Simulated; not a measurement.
# La4Sb4Au4, PBE: a self-consistent calculation at fixed positions

Program: an electronic-structure code (development build), plane waves with its own PAW datasets. The cell is a slab in vacuum. It was generated, and needn't be a real material.

## Input

Lengths are in Å, energies in eV and positions fractional. Keys for the starting density, mixing and convergence are left out.

```yaml
crystal:
  lattice:
    - [4.606021, 0.0, 0.0]
    - [2.36061, 3.96344, 0.0]
    - [0.0, 0.0, 28.630393]
  atoms:
    - { symbol: La, position: [0.03991, 0.00547, 0.034998] }
    - { symbol: La, position: [0.014268, 0.898358, 0.343531] }
    - { symbol: Sb, position: [0.339268, 0.29199, 0.1057] }
    - { symbol: Sb, position: [0.582863, 0.609658, 0.408061] }
    - { symbol: Sb, position: [0.302343, 0.330927, 0.270998] }
    - { symbol: Sb, position: [0.599326, 0.590608, 0.577163] }
    - { symbol: Au, position: [0.29445, 0.251788, 0.434326] }
    - { symbol: Au, position: [0.606251, 0.704371, 0.129555] }
    - { symbol: Au, position: [0.269239, 0.22448, 0.547312] }
    - { symbol: Au, position: [0.61145, 0.641112, 0.238706] }
    - { symbol: La, position: [0.99276, 0.943902, 0.187251] }
    - { symbol: La, position: [0.90501, 0.986428, 0.495096] }
kpoints:
  mp_grid: { grid: [5, 5, 1], shift: [0.0, 0.5, 0.0] }
magnetization:
  spin_polarized: false
scf:
  occupations: { method: fermi_dirac }
  lower_state_search: "off"
hamiltonian:
  pseudopotentials: { kind: paw }
  xc: pbe
basis:
  ecutwfc: 420
```

## Result

- Free energy: -103542.7606 eV per cell, -8628.5634 eV per atom (its zero depends on the PAW datasets)
- Energy extrapolated to zero smearing: -103542.6285 eV per cell
- Valence electrons: 180
- k-points at the start of the run: 13
- Spin: not polarised

Electrons near each atom are the smooth valence density's integral over a sphere (radii in Å: La 1.40, Sb 1.40, Au 1.40). The spheres may overlap, only waves up to 11 Å⁻¹ are summed, and the values aren't ionic charges.

| Atom | Electrons |
|---|---|
| La 1 | 8.13 |
| La 2 | 8.22 |
| Sb 3 | 13.33 |
| Sb 4 | 13.30 |
| Sb 5 | 13.23 |
| Sb 6 | 13.08 |
| Au 7 | 17.96 |
| Au 8 | 18.05 |
| Au 9 | 17.97 |
| Au 10 | 17.97 |
| La 11 | 8.27 |
| La 12 | 8.25 |

Long-wave Fourier components of the smooth valence density, as its integral over the cell times exp(-iG·r), in electrons:

| h k l | d, Å | Re | Im |
|---|---|---|---|
| 0 0 1 | 28.630 | -39.1 | -81.5 |
| 0 0 2 | 14.315 | 20.5 | -28.6 |
| 0 0 3 | 9.543 | -36.1 | -1.81 |
| 0 0 4 | 7.158 | -1.53 | -10.8 |
| 0 0 5 | 5.726 | 5.17 | -0.47 |
| 0 0 6 | 4.772 | -45.7 | 0.82 |
| 0 0 7 | 4.090 | 38.4 | 36.7 |
| 1 1 0 | 4.008 | -19.8 | -20.9 |
| 1 1 1 | 3.969 | 5.33 | 9.51 |
| 1 1 -1 | 3.969 | 16.7 | -3.20 |
| 0 1 0 | 3.963 | -14.8 | -4.98 |
| 1 0 0 | 3.957 | -33.2 | -16.0 |
| 0 1 1 | 3.926 | 16.6 | 26.5 |
| 0 1 -1 | 3.926 | -2.09 | 7.36 |

This state isn't known to be the ground state.
